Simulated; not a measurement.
# P2SrLu2, BLYP with spin-orbit coupling: a self-consistent calculation at fixed positions

Program: an electronic-structure code (development build), plane waves with its own PAW datasets. The cell is a known structure type with other elements put in, then strained and with its atoms displaced. It was generated, and needn't be a real material.

## Input

Lengths are in Å, energies in eV and positions fractional. Keys for the starting density, mixing and convergence are left out.

```yaml
crystal:
  lattice:
    - [0.019623, 4.306642, -0.010892]
    - [4.398799, 0.019623, -0.011351]
    - [2.224881, 2.178168, -5.956959]
  atoms:
    - { symbol: P, position: [0.459546, 0.375533, 0.256034] }
    - { symbol: P, position: [0.622459, 0.624358, 0.756455] }
    - { symbol: Sr, position: [0.053911, 0.007171, 0.99323] }
    - { symbol: Lu, position: [0.718443, 0.218305, 0.543085] }
    - { symbol: Lu, position: [0.267227, 0.757456, 0.497223] }
kpoints:
  mp_grid: { grid: [5, 5, 3], shift: [0.5, 0.5, 0.5] }
magnetization:
  noncollinear: true
  spin_orbit: true
scf:
  occupations: { method: fermi_dirac, width: 0.0185 }
hamiltonian:
  pseudopotentials: { kind: paw_fr }
  xc: blyp
basis:
  ecutwfc: 420
```

## Result

- Free energy: -34626.4064 eV per cell, -6925.2813 eV per atom (its zero depends on the PAW datasets)
- Energy extrapolated to zero smearing: -34626.4036 eV per cell
- Valence electrons: 70
- k-points at the start of the run: 38
- Spin: spinor wavefunctions, with every site's spin moment under 0.01 μB

Electrons near each atom are the smooth valence density's integral over a sphere (radii in Å: P 1.39, Sr 1.40, Lu 1.40). The spheres may overlap, only waves up to 11 Å⁻¹ are summed, and the values aren't ionic charges.

| Atom | Electrons |
|---|---|
| P 1 | 4.74 |
| P 2 | 4.83 |
| Sr 3 | 8.07 |
| Lu 4 | 23.35 |
| Lu 5 | 23.23 |

Long-wave Fourier components of the smooth valence density, as its integral over the cell times exp(-iG·r), in electrons:

| h k l | d, Å | Re | Im |
|---|---|---|---|
| 0 0 1 | 5.946 | -36.1 | 5.94 |
| 0 1 1 | 4.132 | 2.81 | 0.15 |
| 0 1 0 | 4.119 | 6.85 | 0.05 |
| 1 0 1 | 4.056 | 3.56 | -0.99 |
| 1 0 0 | 4.043 | -5.32 | -1.00 |
| 1 1 1 | 3.091 | -26.4 | -2.58 |
| 1 -1 0 | 3.063 | -26.5 | -1.27 |
| 0 0 2 | 2.973 | 32.6 | -7.66 |
| 0 1 2 | 2.952 | 1.60 | 0.96 |
| 0 1 -1 | 2.937 | -1.75 | -2.12 |
| 1 0 2 | 2.924 | 11.7 | -3.13 |
| 1 0 -1 | 2.909 | 15.7 | -0.37 |
| 1 1 2 | 2.751 | 35.5 | -5.17 |
| 1 1 0 | 2.735 | 35.6 | 2.05 |

This state isn't known to be the ground state.
